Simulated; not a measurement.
# Pt2CdSr2, a composed functional: a self-consistent calculation at fixed positions

Program: an electronic-structure code (development build), plane waves with its own PAW datasets. The cell matches entry 2241454 of the Crystallography Open Database, at 1.034 times its volume per atom.

## Input

Lengths are in Å, energies in eV and positions fractional. Keys for the starting density, mixing and convergence are left out.

```yaml
crystal:
  lattice:
    - [-2.305543, 3.001059, 4.64557]
    - [4.611085, 0.0, 0.0]
    - [2.305543, 3.001059, -4.64557]
  atoms:
    - { symbol: Pt, position: [0.73034, 0.5, 0.73034] }
    - { symbol: Pt, position: [0.26966, 0.5, 0.26966] }
    - { symbol: Cd, position: [0.0, 0.0, 0.0] }
    - { symbol: Sr, position: [0.69995, 0.19995, 0.30005] }
    - { symbol: Sr, position: [0.30005, 0.80005, 0.69995] }
kpoints:
  mp_grid: { grid: [4, 4, 4], shift: [0.5, 0.0, 0.5] }
magnetization:
  spin_polarized: false
scf:
  occupations: { method: fermi_dirac }
  lower_state_search: "off"
hamiltonian:
  pseudopotentials: { kind: paw }
  xc: { exchange: slater, correlation: lda }
basis:
  ecutwfc: 420
```

## Result

- Free energy: -39500.0453 eV per cell, -7900.0091 eV per atom (its zero depends on the PAW datasets)
- Energy extrapolated to zero smearing: -39500.0120 eV per cell
- Valence electrons: 76
- k-points at the start of the run: 17
- Spin: not polarised

Electrons near each atom are the smooth valence density's integral over a sphere (radii in Å: Pt 1.40, Cd 1.40, Sr 1.40). The spheres may overlap, only waves up to 11 Å⁻¹ are summed, and the values aren't ionic charges.

| Atom | Electrons |
|---|---|
| Pt 1 | 16.90 |
| Pt 2 | 16.90 |
| Cd 3 | 18.84 |
| Sr 4 | 8.06 |
| Sr 5 | 8.06 |

Long-wave Fourier components of the smooth valence density, as its integral over the cell times exp(-iG·r), in electrons:

| h k l | d, Å | Re | Im |
|---|---|---|---|
| 0 0 1 | 5.042 | 8.94 | 0.00 |
| 1 0 0 | 5.042 | 8.94 | 0.00 |
| 1 0 -1 | 4.646 | 34.8 | 0.00 |
| 0 1 0 | 4.130 | -7.61 | 0.00 |
| 1 -1 -1 | 4.130 | -7.61 | 0.00 |
| 0 1 1 | 3.657 | 6.84 | 0.00 |
| 1 -1 0 | 3.657 | 6.84 | 0.00 |
| 1 0 1 | 3.001 | 1.64 | 0.00 |
| 0 1 -1 | 2.873 | 22.7 | 0.00 |
| 1 1 0 | 2.873 | 22.7 | 0.00 |
| 1 -1 -2 | 2.873 | 22.7 | 0.00 |
| 2 -1 -1 | 2.873 | 22.7 | 0.00 |
| 1 0 -2 | 2.752 | 16.9 | 0.00 |
| 2 0 -1 | 2.752 | 16.9 | 0.00 |

This state isn't known to be the ground state.
